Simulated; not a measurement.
# Cs2O4Mn6, r2SCAN: a self-consistent calculation at fixed positions

Program: an electronic-structure code (development build), plane waves with its own PAW datasets. The cell is a known structure type with other elements put in, at an estimated volume. It was generated, and needn't be a real material.

## Input

Lengths are in Å, energies in eV and positions fractional. Keys for the starting density, mixing and convergence are left out.

```yaml
crystal:
  lattice:
    - [2.67306702, 4.62988482, 0.0]
    - [-2.67306702, 4.62988482, 0.0]
    - [0.0, 0.0, 11.08329991]
  atoms:
    - { symbol: Cs, position: [0.0, 0.0, 0.25] }
    - { symbol: Cs, position: [0.0, 0.0, 0.75] }
    - { symbol: O, position: [0.3333, 0.3334, 0.095] }
    - { symbol: O, position: [0.3333, 0.3334, 0.595] }
    - { symbol: O, position: [0.6667, 0.6666, 0.405] }
    - { symbol: O, position: [0.6667, 0.6666, 0.905] }
    - { symbol: Mn, position: [0.5, 0.0, 0.0], spin: 4.5 }
    - { symbol: Mn, position: [0.5, 0.0, 0.5], spin: 4.5 }
    - { symbol: Mn, position: [0.5, 0.5, 0.0], spin: 4.5 }
    - { symbol: Mn, position: [0.5, 0.5, 0.5], spin: 4.5 }
    - { symbol: Mn, position: [0.0, 0.5, 0.0], spin: 4.5 }
    - { symbol: Mn, position: [0.0, 0.5, 0.5], spin: 4.5 }
kpoints:
  mp_grid: { grid: [4, 4, 2], shift: [0.0, 0.0, 0.5] }
magnetization:
  spin_polarized: true
scf:
  occupations: { method: cold, width: 0.1478 }
hamiltonian:
  pseudopotentials: { kind: paw }
  xc: r2scan
basis:
  ecutwfc: 500
```

## Result

- Free energy: -37071.3626 eV per cell, -3089.2802 eV per atom (its zero depends on the PAW datasets)
- Energy extrapolated to zero smearing: -37071.3625 eV per cell
- Valence electrons: 132
- k-points at the start of the run: 16 (the crystal's symmetry wasn't imposed)
- Spin: collinear
- Total spin moment of the cell: about 7.5 μB

Electrons near each atom are the smooth valence density's integral over a sphere (radii in Å: Cs 1.40, O 0.95, Mn 1.40). The spheres may overlap, only waves up to 11 Å⁻¹ are summed, and the values aren't ionic charges. The spin moments are the program's own, from other spheres that don't overlap.

| Atom | Electrons | Spin moment, μB |
|---|---|---|
| Cs 1 | 6.69 | -0.01 |
| Cs 2 | 6.69 | -0.01 |
| O 3 | 5.80 | 0.01 |
| O 4 | 5.80 | 0.01 |
| O 5 | 5.80 | 0.01 |
| O 6 | 5.80 | 0.01 |
| Mn 7 | 14.82 | 3.11 |
| Mn 8 | 14.82 | 3.11 |
| Mn 9 | 14.82 | 3.11 |
| Mn 10 | 14.82 | 3.11 |
| Mn 11 | 14.80 | -3.13 |
| Mn 12 | 14.80 | -3.13 |

Long-wave Fourier components of the smooth valence density, as its integral over the cell times exp(-iG·r), in electrons:

| h k l | d, Å | Re | Im |
|---|---|---|---|
| 0 0 2 | 5.542 | 74.9 | 0.00 |
| 0 1 0 | 4.630 | -24.9 | 0.00 |
| 1 0 0 | 4.630 | -25.0 | 0.00 |
| 1 1 0 | 4.630 | -24.9 | 0.00 |
| 0 1 2 | 3.553 | -49.6 | 0.00 |
| 0 1 -2 | 3.553 | -18.3 | 0.00 |
| 1 0 2 | 3.553 | -49.9 | 0.00 |
| 1 0 -2 | 3.553 | -18.4 | 0.00 |
| 1 1 2 | 3.553 | -18.3 | 0.00 |
| 1 1 -2 | 3.553 | -49.6 | 0.00 |
| 0 0 4 | 2.771 | 51.9 | 0.00 |
| 1 -1 0 | 2.673 | 2.07 | 0.00 |
| 1 2 0 | 2.673 | 2.22 | 0.00 |
| 2 1 0 | 2.673 | 2.07 | 0.00 |

This state isn't known to be the ground state.
